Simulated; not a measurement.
# N3Li4H8, PBE: a self-consistent calculation at fixed positions

Program: an electronic-structure code (development build), plane waves with its own PAW datasets. The cell is a crystal's, with a point defect. It was generated, and needn't be a real material.

## Input

Lengths are in Å, energies in eV and positions fractional. Keys for the starting density, mixing and convergence are left out.

```yaml
crystal:
  lattice:
    - [-0.015702, 5.061078, -0.012133]
    - [5.063912, -0.015702, 0.023331]
    - [2.50045, 2.534989, -5.158159]
  atoms:
    - { symbol: "N", position: [0.636502, 0.652644, 0.23349] }
    - { symbol: "N", position: [0.122067, 0.118984, 0.233165] }
    - { symbol: "N", position: [0.870309, 0.353251, 0.776784] }
    - { symbol: Li, position: [0.520113, 0.026939, 0.974033] }
    - { symbol: Li, position: [0.979676, 0.505106, 0.013111] }
    - { symbol: H, position: [0.52287, 0.492975, 0.209985] }
    - { symbol: H, position: [0.508368, 0.73935, 0.766572] }
    - { symbol: H, position: [0.228995, 0.263104, 0.244612] }
    - { symbol: H, position: [0.713918, 0.493656, 0.771871] }
    - { symbol: H, position: [0.630883, 0.578128, 0.401664] }
    - { symbol: H, position: [0.44217, 0.066046, 0.569679] }
    - { symbol: H, position: [0.95223, 0.02027, 0.430698] }
    - { symbol: H, position: [0.991197, 0.383095, 0.574108] }
    - { symbol: Li, position: [0.000664, 0.008714, 0.998065] }
    - { symbol: Li, position: [0.235657, 0.752932, 0.497975] }
kpoints:
  mp_grid: { grid: [4, 4, 4], shift: [0.5, 0.0, 0.5] }
magnetization:
  spin_polarized: false
scf:
  occupations: { method: fermi_dirac }
  lower_state_search: "off"
hamiltonian:
  pseudopotentials: { kind: paw }
  xc: pbe
total_charge: -1
basis:
  ecutwfc: 420
```

## Result

- Free energy: -2098.6511 eV per cell, -139.9101 eV per atom (its zero depends on the PAW datasets)
- Energy extrapolated to zero smearing: -2098.6507 eV per cell
- Valence electrons: 36
- k-points at the start of the run: 32
- Spin: not polarised

Electrons near each atom are the smooth valence density's integral over a sphere (radii in Å: N 1.02, Li 1.40, H 0.66). The spheres may overlap, only waves up to 11 Å⁻¹ are summed, and the values aren't ionic charges.

| Atom | Electrons |
|---|---|
| N 1 | 5.30 |
| N 2 | 5.31 |
| N 3 | 5.18 |
| Li 4 | 3.05 |
| Li 5 | 3.00 |
| H 6 | 0.87 |
| H 7 | 0.60 |
| H 8 | 1.13 |
| H 9 | 0.89 |
| H 10 | 1.09 |
| H 11 | 0.60 |
| H 12 | 0.87 |
| H 13 | 0.83 |
| Li 14 | 3.15 |
| Li 15 | 2.89 |

Long-wave Fourier components of the smooth valence density, as its integral over the cell times exp(-iG·r), in electrons:

| h k l | d, Å | Re | Im |
|---|---|---|---|
| 0 0 1 | 5.164 | 3.95 | -4.18 |
| 0 1 0 | 4.563 | -0.81 | -1.66 |
| 1 0 1 | 4.553 | -1.48 | 4.84 |
| 1 0 0 | 4.536 | 4.00 | 2.40 |
| 0 1 1 | 4.530 | 4.07 | -5.16 |
| 1 -1 0 | 3.591 | 1.55 | 0.39 |
| 1 1 1 | 3.569 | -6.13 | -0.27 |
| 1 -1 1 | 2.962 | 0.14 | -11.9 |
| 1 1 0 | 2.940 | -0.37 | -12.3 |
| 1 -1 -1 | 2.934 | 0.66 | 12.5 |
| 1 1 2 | 2.931 | -0.23 | 13.0 |
| 0 1 -1 | 2.859 | -1.57 | 0.14 |
| 1 0 2 | 2.853 | -0.68 | -3.95 |
| 1 0 -1 | 2.840 | 4.79 | 1.46 |

This state isn't known to be the ground state.
